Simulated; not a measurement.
# BaFe2P2O8, r2SCAN: a self-consistent calculation at fixed positions

Program: an electronic-structure code (development build), plane waves with its own PAW datasets. The cell is a known structure type with other elements put in, at an estimated volume. It was generated, and needn't be a real material.

## Input

Lengths are in Å, energies in eV and positions fractional. Keys for the starting density, mixing and convergence are left out.

```yaml
crystal:
  lattice:
    - [2.40214422, 4.16063395, 0.0]
    - [-2.40214422, 4.16063395, 0.0]
    - [-2.40214422, 1.386875, 7.75617108]
  atoms:
    - { symbol: Ba, position: [0.5, 0.0, 0.5] }
    - { symbol: Fe, position: [0.33117, 0.33766, 0.99351] }
    - { symbol: Fe, position: [0.66883, 0.66234, 0.00649] }
    - { symbol: P, position: [0.07358, 0.85284, 0.22074] }
    - { symbol: P, position: [0.92642, 0.14716, 0.77926] }
    - { symbol: O, position: [0.138, 0.724, 0.414] }
    - { symbol: O, position: [0.862, 0.276, 0.586] }
    - { symbol: O, position: [0.06129, 0.20042, 0.15537] }
    - { symbol: O, position: [0.73829, 0.90592, 0.15537] }
    - { symbol: O, position: [0.35579, 0.58292, 0.15537] }
    - { symbol: O, position: [0.93871, 0.79958, 0.84463] }
    - { symbol: O, position: [0.26171, 0.09408, 0.84463] }
    - { symbol: O, position: [0.64421, 0.41708, 0.84463] }
kpoints:
  mp_grid: { grid: [5, 5, 3], shift: [0.0, 0.0, 0.5] }
magnetization:
  spin_polarized: false
scf:
  occupations: { method: fermi_dirac, width: 0.0759 }
  lower_state_search: "off"
hamiltonian:
  pseudopotentials: { kind: paw }
  xc: r2scan
basis:
  ecutwfc: 500
```

## Result

- Free energy: -21010.6105 eV per cell, -1616.2008 eV per atom (its zero depends on the PAW datasets)
- Energy extrapolated to zero smearing: -21010.6104 eV per cell
- Valence electrons: 100
- k-points at the start of the run: 38
- Spin: not polarised

Electrons near each atom are the smooth valence density's integral over a sphere (radii in Å: Ba 1.40, Fe 1.40, P 1.39, O 0.95). The spheres may overlap, only waves up to 11 Å⁻¹ are summed, and the values aren't ionic charges.

| Atom | Electrons |
|---|---|
| Ba 1 | 7.30 |
| Fe 2 | 15.92 |
| Fe 3 | 15.92 |
| P 4 | 9.57 |
| P 5 | 9.57 |
| O 6 | 5.95 |
| O 7 | 5.95 |
| O 8 | 5.92 |
| O 9 | 5.92 |
| O 10 | 5.93 |
| O 11 | 5.92 |
| O 12 | 5.92 |
| O 13 | 5.93 |

Long-wave Fourier components of the smooth valence density, as its integral over the cell times exp(-iG·r), in electrons:

| h k l | d, Å | Re | Im |
|---|---|---|---|
| 0 0 1 | 7.756 | 32.8 | 0.00 |
| 1 1 0 | 4.096 | -4.26 | 0.00 |
| 0 1 1 | 4.096 | -4.25 | 0.00 |
| 1 0 0 | 4.096 | -4.26 | 0.00 |
| 0 1 0 | 3.918 | -4.49 | 0.00 |
| 1 0 -1 | 3.918 | -4.49 | 0.00 |
| 1 1 1 | 3.918 | -4.49 | 0.00 |
| 0 0 2 | 3.878 | 19.6 | 0.00 |
| 0 1 2 | 3.384 | -17.1 | 0.00 |
| 1 0 1 | 3.384 | -17.1 | 0.00 |
| 1 1 -1 | 3.384 | -17.1 | 0.00 |
| 0 1 -1 | 3.102 | -21.5 | 0.00 |
| 1 0 -2 | 3.102 | -21.5 | 0.00 |
| 1 1 2 | 3.102 | -21.5 | 0.00 |

This state isn't known to be the ground state.
